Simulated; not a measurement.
# Eu3V2O8, a composed functional +U: a self-consistent calculation at fixed positions

Program: an electronic-structure code (development build), plane waves with its own PAW datasets. The cell is a known structure type with other elements put in, at an estimated volume. It was generated, and needn't be a real material.

## Input

Lengths are in Å, energies in eV and positions fractional. Keys for the starting density, mixing and convergence are left out.

```yaml
crystal:
  lattice:
    - [0.0, 5.720665, 0.0]
    - [5.092017, -2.860333, 0.0]
    - [-1.717497, 2.860333, -6.637476]
  atoms:
    - { symbol: Eu, position: [0.0, 0.0, 0.0] }
    - { symbol: Eu, position: [0.7997, 0.1992, 0.5998] }
    - { symbol: Eu, position: [0.2003, 0.8008, 0.4002] }
    - { symbol: V, position: [0.5926, 0.4032, 0.218] }
    - { symbol: V, position: [0.4074, 0.5968, 0.782] }
    - { symbol: O, position: [0.734, 0.761, 0.293] }
    - { symbol: O, position: [0.266, 0.239, 0.707] }
    - { symbol: O, position: [0.674, 0.306, 0.958] }
    - { symbol: O, position: [0.326, 0.694, 0.042] }
    - { symbol: O, position: [0.7867, 0.7296, 0.6942] }
    - { symbol: O, position: [0.7513, 0.2704, 0.3058] }
    - { symbol: O, position: [0.2133, 0.2704, 0.3058] }
    - { symbol: O, position: [0.2487, 0.7296, 0.6942] }
kpoints:
  mp_grid: { grid: [4, 4, 3], shift: [0.0, 0.5, 0.5] }
magnetization:
  spin_polarized: false
scf:
  occupations: { method: fermi_dirac, width: 0.0128 }
hamiltonian:
  pseudopotentials: { kind: paw }
  xc:
    exchange: { pbe: { weight: 1.0, kappa: 1.211, mu: 0.2563 } }
    correlation: lyp
  hubbard:
    projectors: all-electron-ortho-atomic
    sites:
      - { species: Eu, l: f, u_eff: 4.05 }
      - { species: V, l: d, u_eff: 1.38 }
basis:
  ecutwfc: 420
```

## Result

- Free energy: -36859.6507 eV per cell, -2835.3577 eV per atom (its zero depends on the PAW datasets)
- Energy extrapolated to zero smearing: -36859.6403 eV per cell
- Valence electrons: 125
- k-points at the start of the run: 24 (the crystal's symmetry wasn't imposed)
- Spin: not polarised

Electrons near each atom are the smooth valence density's integral over a sphere (radii in Å: Eu 1.40, V 1.40, O 0.95). The spheres may overlap, only waves up to 11 Å⁻¹ are summed, and the values aren't ionic charges.

| Atom | Electrons |
|---|---|
| Eu 1 | 14.57 |
| Eu 2 | 14.63 |
| Eu 3 | 14.63 |
| V 4 | 13.91 |
| V 5 | 13.91 |
| O 6 | 5.72 |
| O 7 | 5.72 |
| O 8 | 5.72 |
| O 9 | 5.72 |
| O 10 | 5.69 |
| O 11 | 5.69 |
| O 12 | 5.69 |
| O 13 | 5.69 |

Eigenvalues of the Hubbard occupation matrices (for one spin):

- Eu 1 4f: 0.00 0.01 0.01 0.27 1.00 1.00 1.00
- Eu 2 4f: 0.01 0.01 0.01 0.28 1.00 1.00 1.00
- Eu 3 4f: 0.01 0.01 0.01 0.28 1.00 1.00 1.00
- V 4 3d: 0.30 0.30 0.31 0.35 0.40
- V 5 3d: 0.30 0.30 0.31 0.35 0.40

Long-wave Fourier components of the smooth valence density, as its integral over the cell times exp(-iG·r), in electrons:

| h k l | d, Å | Re | Im |
|---|---|---|---|
| 0 0 1 | 6.638 | -4.34 | 0.00 |
| 0 1 0 | 4.930 | -1.78 | 0.00 |
| 1 -1 1 | 4.840 | 0.04 | 0.00 |
| 1 0 0 | 4.840 | 0.04 | 0.00 |
| 0 1 -1 | 4.539 | 4.54 | 0.00 |
| 1 -1 0 | 4.457 | 2.55 | -0.02 |
| 1 0 1 | 4.457 | 2.55 | -0.02 |
| 0 1 1 | 3.554 | -4.75 | 0.00 |
| 1 -1 2 | 3.526 | -7.55 | 0.00 |
| 1 0 -1 | 3.526 | -7.55 | 0.00 |
| 0 0 2 | 3.319 | -13.9 | 0.00 |
| 0 1 -2 | 3.142 | 33.4 | 0.00 |
| 1 0 2 | 3.110 | 32.7 | 0.01 |
| 1 -1 -1 | 3.110 | 32.7 | 0.01 |

A later search on this cell and these settings reached a state 1.8 meV per atom lower, so the state above isn't the ground state.
